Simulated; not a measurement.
# Ta2O5, Hartree-Fock: a self-consistent calculation at fixed positions

Program: an electronic-structure code (development build), plane waves with its own PAW datasets. The cell is strained, with displaced atoms. It was generated, and needn't be a real material.

## Input

Lengths are in Å, energies in eV and positions fractional. Keys for the starting density, mixing and convergence are left out.

```yaml
crystal:
  lattice:
    - [2.65751248, 2.31518231, 0.03383156]
    - [2.6144196, -2.26726485, -0.02470905]
    - [1.83486284, -0.05250706, -5.61679364]
  atoms:
    - { symbol: Ta, position: [0.22970313, 0.20804599, 0.7419471] }
    - { symbol: Ta, position: [0.77264431, 0.77951053, 0.28321435] }
    - { symbol: O, position: [0.37267303, 0.05754097, 0.05968621] }
    - { symbol: O, position: [0.96044322, 0.64282169, 0.94730895] }
    - { symbol: O, position: [0.75522136, 0.42728625, 0.67254051] }
    - { symbol: O, position: [0.5934378, 0.2187993, 0.31508691] }
    - { symbol: O, position: [0.19151596, 0.83263054, 0.50825035] }
kpoints:
  mp_grid: { grid: [4, 4, 2], shift: [0, 0, 0] }
magnetization:
  spin_polarized: false
scf:
  occupations: { method: fermi_dirac, width: 0.0115 }
hamiltonian:
  pseudopotentials: { kind: paw }
  xc: hf
basis:
  ecutwfc: 420
```

## Result

The hybrid ran on the mesh above. Its free energy and density were then corrected to a 5×5×3 mesh, by adding the change that a PBE run showed between the two meshes.

- Free energy: -22408.9754 eV per cell, -3201.2822 eV per atom (its zero depends on the PAW datasets)
- Valence electrons: 56
- k-points at the start of the run: 20
- Spin: not polarised

Electrons near each atom are the smooth valence density's integral over a sphere (radii in Å: Ta 1.40, O 0.95). The spheres may overlap, only waves up to 11 Å⁻¹ are summed, and the values aren't ionic charges.

| Atom | Electrons |
|---|---|
| Ta 1 | 11.41 |
| Ta 2 | 12.07 |
| O 3 | 5.94 |
| O 4 | 5.90 |
| O 5 | 6.08 |
| O 6 | 6.30 |
| O 7 | 5.97 |

Long-wave Fourier components of the smooth valence density, as its integral over the cell times exp(-iG·r), in electrons:

| h k l | d, Å | Re | Im |
|---|---|---|---|
| 0 0 1 | 5.619 | -2.32 | 0.08 |
| 1 0 0 | 3.425 | 1.11 | 0.77 |
| 0 1 0 | 3.340 | 3.61 | -0.42 |
| 1 0 1 | 3.212 | 10.7 | 4.54 |
| 0 1 1 | 3.204 | 8.56 | -7.01 |
| 0 0 2 | 2.809 | -5.30 | 0.59 |
| 1 0 -1 | 2.702 | -7.30 | -7.70 |
| 0 1 -1 | 2.624 | -6.11 | 5.74 |
| 1 1 1 | 2.609 | -1.97 | 2.03 |
| 1 1 0 | 2.506 | -8.91 | -0.13 |
| 0 1 2 | 2.436 | -1.48 | 8.47 |
| 1 0 2 | 2.412 | -0.48 | -6.69 |
| 1 -1 0 | 2.290 | -1.00 | -16.0 |
| 1 1 2 | 2.247 | -3.73 | -1.45 |

This state isn't known to be the ground state.
